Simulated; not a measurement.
# Na6Cr2O6N2, PBE: a self-consistent calculation at fixed positions

Program: an electronic-structure code (development build), plane waves with its own PAW datasets. The cell is a known structure type with other elements put in, then strained and with its atoms displaced. It was generated, and needn't be a real material.

## Input

Lengths are in Å, energies in eV and positions fractional. Keys for the starting density, mixing and convergence are left out.

```yaml
crystal:
  lattice:
    - [7.027721, -0.105479, 0.058366]
    - [-0.090973, 6.181516, 0.054924]
    - [0.045417, 0.049553, 5.781539]
  atoms:
    - { symbol: Na, position: [0.234608, 0.361476, 0.019537] }
    - { symbol: Na, position: [0.274143, 0.686436, 0.4902] }
    - { symbol: Na, position: [0.752695, 0.325765, 0.000506] }
    - { symbol: Na, position: [0.722166, 0.67398, 0.47792] }
    - { symbol: Cr, position: [0.018301, 0.840032, 0.971537] }
    - { symbol: Cr, position: [0.514999, 0.174337, 0.516347] }
    - { symbol: O, position: [0.197113, 0.693615, 0.880621] }
    - { symbol: O, position: [0.292394, 0.355205, 0.409025] }
    - { symbol: O, position: [0.78147, 0.725397, 0.93237] }
    - { symbol: O, position: [0.687049, 0.334357, 0.400104] }
    - { symbol: Na, position: [0.478476, 0.847981, 0.010361] }
    - { symbol: Na, position: [0.980288, 0.17577, 0.483863] }
    - { symbol: "N", position: [0.519017, 0.205712, 0.832387] }
    - { symbol: "N", position: [0.000324, 0.818925, 0.328794] }
    - { symbol: O, position: [0.979086, 0.115158, 0.897407] }
    - { symbol: O, position: [0.501341, 0.899497, 0.378818] }
kpoints:
  mp_grid: { grid: [3, 3, 3], shift: [0.0, 0.0, 0.5] }
magnetization:
  spin_polarized: false
scf:
  occupations: { method: fermi_dirac }
  lower_state_search: "off"
hamiltonian:
  pseudopotentials: { kind: paw }
  xc: pbe
basis:
  ecutwfc: 420
```

## Result

- Free energy: -19850.0898 eV per cell, -1240.6306 eV per atom (its zero depends on the PAW datasets)
- Energy extrapolated to zero smearing: -19850.0678 eV per cell
- Valence electrons: 128
- k-points at the start of the run: 14
- Spin: not polarised

Electrons near each atom are the smooth valence density's integral over a sphere (radii in Å: Na 1.40, Cr 1.40, O 0.95, N 1.02). The spheres may overlap, only waves up to 11 Å⁻¹ are summed, and the values aren't ionic charges.

| Atom | Electrons |
|---|---|
| Na 1 | 8.39 |
| Na 2 | 8.64 |
| Na 3 | 8.59 |
| Na 4 | 8.49 |
| Cr 5 | 14.98 |
| Cr 6 | 14.61 |
| O 7 | 5.73 |
| O 8 | 5.52 |
| O 9 | 5.57 |
| O 10 | 5.70 |
| Na 11 | 8.45 |
| Na 12 | 8.32 |
| N 13 | 4.66 |
| N 14 | 4.51 |
| O 15 | 5.62 |
| O 16 | 5.61 |

Long-wave Fourier components of the smooth valence density, as its integral over the cell times exp(-iG·r), in electrons:

| h k l | d, Å | Re | Im |
|---|---|---|---|
| 1 0 0 | 7.025 | -2.50 | 0.93 |
| 0 1 0 | 6.179 | 7.75 | 1.03 |
| 0 0 1 | 5.780 | 0.33 | -1.38 |
| 1 -1 0 | 4.710 | -3.70 | -7.93 |
| 1 1 0 | 4.572 | 7.43 | 13.7 |
| 1 0 1 | 4.500 | 19.8 | 1.96 |
| 1 0 -1 | 4.428 | 19.1 | -5.31 |
| 0 1 1 | 4.259 | 3.12 | 15.2 |
| 0 1 -1 | 4.184 | 1.97 | 9.55 |
| 1 -1 -1 | 3.656 | 0.40 | 0.27 |
| 1 -1 1 | 3.647 | 6.83 | -2.02 |
| 1 1 1 | 3.628 | -0.46 | 5.15 |
| 1 1 -1 | 3.545 | 8.24 | -3.21 |
| 2 0 0 | 3.512 | 6.96 | -3.89 |

This state isn't known to be the ground state.
